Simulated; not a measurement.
# Fe4Cl4O4, PBE +U: a self-consistent calculation at fixed positions

Program: an electronic-structure code (development build), plane waves with its own PAW datasets. The cell matches entry 1010645 of the Crystallography Open Database, at 1.040 times its volume per atom.

## Input

Lengths are in Å, energies in eV and positions fractional. Keys for the starting density, mixing and convergence are left out.

```yaml
crystal:
  lattice:
    - [3.79873191, 0.0, 3.34288408]
    - [0.0, 7.74941309, 0.0]
    - [3.79873191, 0.0, -3.34288408]
  atoms:
    - { symbol: Fe, position: [0.25, 0.097, 0.75] }
    - { symbol: Fe, position: [0.75, 0.097, 0.25] }
    - { symbol: Fe, position: [0.25, 0.903, 0.25] }
    - { symbol: Fe, position: [0.75, 0.903, 0.75] }
    - { symbol: Cl, position: [0.0, 0.305, 0.0] }
    - { symbol: Cl, position: [0.5, 0.305, 0.5] }
    - { symbol: Cl, position: [0.0, 0.695, 0.5] }
    - { symbol: Cl, position: [0.5, 0.695, 0.0] }
    - { symbol: O, position: [0.0, 0.917, 0.0] }
    - { symbol: O, position: [0.5, 0.917, 0.5] }
    - { symbol: O, position: [0.0, 0.083, 0.5] }
    - { symbol: O, position: [0.5, 0.083, 0.0] }
kpoints:
  mp_grid: { grid: [4, 3, 4], shift: [0.0, 0.5, 0.0] }
magnetization:
  spin_polarized: true
scf:
  occupations: { method: fermi_dirac }
hamiltonian:
  pseudopotentials: { kind: paw }
  xc: pbe
  hubbard:
    projectors: all-electron-ortho-atomic
    sites: [{ species: Fe, l: d, u_eff: 6.68 }]
basis:
  ecutwfc: 420
```

## Result

- Free energy: -24500.1510 eV per cell, -2041.6793 eV per atom (its zero depends on the PAW datasets)
- Energy extrapolated to zero smearing: -24500.1510 eV per cell
- Valence electrons: 116
- k-points at the start of the run: 26 (the crystal's symmetry wasn't imposed)
- Spin: collinear
- Total spin moment of the cell: about 0.0 μB

Electrons near each atom are the smooth valence density's integral over a sphere (radii in Å: Fe 1.40, Cl 1.28, O 0.95). The spheres may overlap, only waves up to 11 Å⁻¹ are summed, and the values aren't ionic charges. The spin moments are the program's own, from other spheres that don't overlap.

| Atom | Electrons | Spin moment, μB |
|---|---|---|
| Fe 1 | 15.77 | 3.80 |
| Fe 2 | 15.77 | -3.80 |
| Fe 3 | 15.77 | 3.80 |
| Fe 4 | 15.77 | -3.80 |
| Cl 5 | 6.29 | 0.00 |
| Cl 6 | 6.29 | 0.00 |
| Cl 7 | 6.29 | 0.00 |
| Cl 8 | 6.29 | 0.00 |
| O 9 | 5.76 | 0.00 |
| O 10 | 5.76 | 0.00 |
| O 11 | 5.76 | 0.00 |
| O 12 | 5.76 | 0.00 |

Long-wave Fourier components of the smooth valence density, as its integral over the cell times exp(-iG·r), in electrons:

| h k l | d, Å | Re | Im |
|---|---|---|---|
| 0 1 0 | 7.749 | 60.1 | 0.00 |
| 0 2 0 | 3.875 | 13.0 | 0.00 |
| 1 1 1 | 3.411 | 0.00 | -32.9 |
| 1 -1 1 | 3.411 | 0.00 | 32.9 |
| 1 1 -1 | 3.070 | 0.00 | 21.1 |
| 1 -1 -1 | 3.070 | 0.00 | -21.1 |
| 1 2 1 | 2.713 | 0.00 | -17.7 |
| 1 -2 1 | 2.713 | 0.00 | 17.7 |
| 0 3 0 | 2.583 | -0.99 | 0.00 |
| 1 2 -1 | 2.531 | 0.00 | 58.0 |
| 1 -2 -1 | 2.531 | 0.00 | -58.0 |
| 0 0 2 | 2.510 | -13.8 | 0.00 |
| 2 0 0 | 2.510 | -13.8 | 0.00 |
| 0 1 2 | 2.388 | -21.6 | 0.00 |

This state isn't known to be the ground state.
